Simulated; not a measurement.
# Rh4Ce4Ge4, r2SCAN: a self-consistent calculation at fixed positions

Program: an electronic-structure code (development build), plane waves with its own PAW datasets. The cell matches entry 4002629 of the Crystallography Open Database, at 1.034 times its volume per atom.

## Input

Lengths are in Å, energies in eV and positions fractional. Keys for the starting density, mixing and convergence are left out.

```yaml
crystal:
  lattice:
    - [7.511103, 0.0, 0.0]
    - [0.0, 4.516368, 0.0]
    - [0.0, 0.0, 7.199699]
  atoms:
    - { symbol: Rh, position: [0.63935, 0.25, 0.42977] }
    - { symbol: Rh, position: [0.86065, 0.75, 0.92977] }
    - { symbol: Rh, position: [0.13935, 0.25, 0.07023] }
    - { symbol: Rh, position: [0.36065, 0.75, 0.57023] }
    - { symbol: Ce, position: [0.98464, 0.25, 0.6748] }
    - { symbol: Ce, position: [0.51536, 0.75, 0.1748] }
    - { symbol: Ce, position: [0.48464, 0.25, 0.8252] }
    - { symbol: Ce, position: [0.01536, 0.75, 0.3252] }
    - { symbol: Ge, position: [0.30369, 0.25, 0.39051] }
    - { symbol: Ge, position: [0.19631, 0.75, 0.89051] }
    - { symbol: Ge, position: [0.80369, 0.25, 0.10949] }
    - { symbol: Ge, position: [0.69631, 0.75, 0.60949] }
kpoints:
  mp_grid: { grid: [3, 4, 3], shift: [0.5, 0.0, 0.0] }
magnetization:
  spin_polarized: false
scf:
  occupations: { method: fermi_dirac }
  lower_state_search: standard
hamiltonian:
  pseudopotentials: { kind: paw }
  xc: r2scan
basis:
  ecutwfc: 500
```

## Result

- Free energy: -69242.5023 eV per cell, -5770.2085 eV per atom (its zero depends on the PAW datasets)
- Energy extrapolated to zero smearing: -69242.1619 eV per cell
- Valence electrons: 172
- k-points at the start of the run: 12
- Spin: not polarised

Electrons near each atom are the smooth valence density's integral over a sphere (radii in Å: Rh 1.40, Ce 1.40, Ge 1.40). The spheres may overlap, only waves up to 11 Å⁻¹ are summed, and the values aren't ionic charges.

| Atom | Electrons |
|---|---|
| Rh 1 | 16.33 |
| Rh 2 | 16.33 |
| Rh 3 | 16.33 |
| Rh 4 | 16.33 |
| Ce 5 | 9.38 |
| Ce 6 | 9.38 |
| Ce 7 | 9.38 |
| Ce 8 | 9.38 |
| Ge 9 | 13.15 |
| Ge 10 | 13.15 |
| Ge 11 | 13.15 |
| Ge 12 | 13.15 |

Long-wave Fourier components of the smooth valence density, as its integral over the cell times exp(-iG·r), in electrons:

| h k l | d, Å | Re | Im |
|---|---|---|---|
| 1 0 1 | 5.198 | 30.8 | 0.00 |
| 1 0 -1 | 5.198 | 30.8 | 0.00 |
| 0 1 1 | 3.826 | -26.9 | 0.00 |
| 0 1 -1 | 3.826 | 26.9 | 0.00 |
| 2 0 0 | 3.756 | -18.6 | 0.00 |
| 0 0 2 | 3.600 | 25.4 | 0.00 |
| 1 1 1 | 3.409 | -3.64 | 0.00 |
| 1 1 -1 | 3.409 | -3.64 | 0.00 |
| 1 -1 1 | 3.409 | 3.64 | 0.00 |
| 1 -1 -1 | 3.409 | 3.64 | 0.00 |
| 2 0 1 | 3.330 | -7.01 | 0.00 |
| 2 0 -1 | 3.330 | 7.01 | 0.00 |
| 1 0 2 | 3.246 | 12.0 | 0.00 |
| 1 0 -2 | 3.246 | -12.0 | 0.00 |

This state isn't known to be the ground state.
